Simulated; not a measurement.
# Ni4P4Ti4, a composed functional: a self-consistent calculation at fixed positions

Program: an electronic-structure code (development build), plane waves with its own PAW datasets. The cell is a known structure type with other elements put in, then strained and with its atoms displaced. It was generated, and needn't be a real material.

## Input

Lengths are in Å, energies in eV and positions fractional. Keys for the starting density, mixing and convergence are left out.

```yaml
crystal:
  lattice:
    - [6.037404, -0.095488, -0.057391]
    - [-0.108982, 7.073032, 0.067052]
    - [-0.034255, 0.035066, 3.609049]
  atoms:
    - { symbol: Ni, position: [0.121734, 0.576012, 0.263223] }
    - { symbol: Ni, position: [0.860939, 0.432006, 0.737521] }
    - { symbol: Ni, position: [0.645168, 0.932655, 0.284996] }
    - { symbol: Ni, position: [0.338942, 0.064277, 0.697518] }
    - { symbol: P, position: [0.708032, 0.626665, 0.247101] }
    - { symbol: P, position: [0.270628, 0.372938, 0.730491] }
    - { symbol: P, position: [0.238688, 0.861981, 0.231014] }
    - { symbol: P, position: [0.748824, 0.126286, 0.748522] }
    - { symbol: Ti, position: [0.044981, 0.19987, 0.216926] }
    - { symbol: Ti, position: [0.931352, 0.8307, 0.792657] }
    - { symbol: Ti, position: [0.556804, 0.306595, 0.220607] }
    - { symbol: Ti, position: [0.423524, 0.665743, 0.7317] }
kpoints:
  mp_grid: { grid: [3, 3, 5], shift: [0.0, 0.0, 0.0] }
magnetization:
  spin_polarized: false
scf:
  occupations: { method: fermi_dirac }
  lower_state_search: "off"
hamiltonian:
  pseudopotentials: { kind: paw }
  xc: { exchange: r2scan, correlation: pbe }
basis:
  ecutwfc: 500
```

## Result

- Free energy: -36443.8097 eV per cell, -3036.9841 eV per atom (its zero depends on the PAW datasets)
- Energy extrapolated to zero smearing: -36443.6550 eV per cell
- Valence electrons: 140
- k-points at the start of the run: 23
- Spin: not polarised

Electrons near each atom are the smooth valence density's integral over a sphere (radii in Å: Ni 1.38, P 1.39, Ti 1.40). The spheres may overlap, only waves up to 11 Å⁻¹ are summed, and the values aren't ionic charges.

| Atom | Electrons |
|---|---|
| Ni 1 | 18.17 |
| Ni 2 | 18.04 |
| Ni 3 | 18.17 |
| Ni 4 | 18.08 |
| P 5 | 5.13 |
| P 6 | 5.25 |
| P 7 | 5.23 |
| P 8 | 5.27 |
| Ti 9 | 11.05 |
| Ti 10 | 11.08 |
| Ti 11 | 11.15 |
| Ti 12 | 11.26 |

Long-wave Fourier components of the smooth valence density, as its integral over the cell times exp(-iG·r), in electrons:

| h k l | d, Å | Re | Im |
|---|---|---|---|
| 0 1 0 | 7.069 | -0.27 | -0.36 |
| 1 0 0 | 6.034 | 2.88 | 0.46 |
| 1 -1 0 | 4.662 | -21.4 | -0.01 |
| 1 1 0 | 4.521 | -19.7 | 0.37 |
| 0 0 1 | 3.608 | -5.83 | -0.45 |
| 0 2 0 | 3.535 | 16.2 | -0.23 |
| 0 1 1 | 3.238 | -1.34 | -1.39 |
| 0 1 -1 | 3.190 | -5.09 | -0.54 |
| 1 0 -1 | 3.122 | 3.04 | 2.58 |
| 1 -2 0 | 3.092 | 33.7 | -0.06 |
| 1 0 1 | 3.072 | 8.08 | 2.84 |
| 2 0 0 | 3.017 | 2.31 | 0.97 |
| 1 2 0 | 3.010 | -33.4 | 1.22 |
| 1 -1 -1 | 2.891 | -21.0 | -4.44 |

This state isn't known to be the ground state.
